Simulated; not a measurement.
# Ge4Pd4Lu4, r2SCAN: a self-consistent calculation at fixed positions

Program: an electronic-structure code (development build), plane waves with its own PAW datasets. The cell is a known structure type with other elements put in, then strained and with its atoms displaced. It was generated, and needn't be a real material.

## Input

Lengths are in Å, energies in eV and positions fractional. Keys for the starting density, mixing and convergence are left out.

```yaml
crystal:
  lattice:
    - [6.740007, 0.160939, 0.008867]
    - [0.10073, 4.254144, 0.043179]
    - [0.009864, 0.076742, 7.512414]
  atoms:
    - { symbol: Ge, position: [0.762186, 0.282551, 0.618545] }
    - { symbol: Ge, position: [0.688673, 0.745372, 0.083883] }
    - { symbol: Ge, position: [0.297381, 0.278957, 0.904254] }
    - { symbol: Ge, position: [0.250661, 0.693293, 0.378613] }
    - { symbol: Pd, position: [0.143207, 0.274544, 0.537967] }
    - { symbol: Pd, position: [0.328816, 0.774069, 0.085741] }
    - { symbol: Pd, position: [0.709121, 0.235807, 0.962488] }
    - { symbol: Pd, position: [0.807948, 0.715921, 0.436242] }
    - { symbol: Lu, position: [0.496304, 0.278551, 0.323515] }
    - { symbol: Lu, position: [0.997156, 0.716818, 0.809321] }
    - { symbol: Lu, position: [0.020536, 0.262567, 0.192976] }
    - { symbol: Lu, position: [0.469967, 0.696703, 0.690753] }
kpoints:
  mp_grid: { grid: [3, 4, 3], shift: [0.5, 0.5, 0.5] }
magnetization:
  spin_polarized: false
scf:
  occupations: { method: fermi_dirac }
  lower_state_search: "off"
hamiltonian:
  pseudopotentials: { kind: paw }
  xc: r2scan
basis:
  ecutwfc: 500
```

## Result

- Free energy: -104137.6372 eV per cell, -8678.1364 eV per atom (its zero depends on the PAW datasets)
- Energy extrapolated to zero smearing: -104137.5389 eV per cell
- Valence electrons: 228
- k-points at the start of the run: 18
- Spin: not polarised

Electrons near each atom are the smooth valence density's integral over a sphere (radii in Å: Ge 1.40, Pd 1.40, Lu 1.40). The spheres may overlap, only waves up to 11 Å⁻¹ are summed, and the values aren't ionic charges.

| Atom | Electrons |
|---|---|
| Ge 1 | 13.38 |
| Ge 2 | 13.52 |
| Ge 3 | 13.27 |
| Ge 4 | 13.75 |
| Pd 5 | 17.58 |
| Pd 6 | 17.75 |
| Pd 7 | 17.68 |
| Pd 8 | 17.47 |
| Lu 9 | 23.09 |
| Lu 10 | 22.87 |
| Lu 11 | 22.95 |
| Lu 12 | 23.01 |

Long-wave Fourier components of the smooth valence density, as its integral over the cell times exp(-iG·r), in electrons:

| h k l | d, Å | Re | Im |
|---|---|---|---|
| 0 0 1 | 7.511 | -0.27 | -5.88 |
| 1 0 0 | 6.734 | -3.41 | -3.84 |
| 1 0 1 | 5.019 | -5.25 | 5.71 |
| 1 0 -1 | 5.009 | 6.64 | -1.32 |
| 0 1 0 | 4.250 | -26.7 | -1.83 |
| 0 0 2 | 3.756 | -3.77 | 1.27 |
| 0 1 1 | 3.731 | -13.2 | -2.97 |
| 1 1 0 | 3.674 | 3.72 | -4.55 |
| 0 1 -1 | 3.667 | 36.8 | 7.12 |
| 1 -1 0 | 3.519 | -1.35 | 10.1 |
| 2 0 0 | 3.367 | 4.25 | 4.35 |
| 1 1 1 | 3.325 | -0.50 | 4.86 |
| 1 0 2 | 3.283 | 4.74 | 12.0 |
| 1 0 -2 | 3.277 | -7.42 | 9.55 |

This state isn't known to be the ground state.
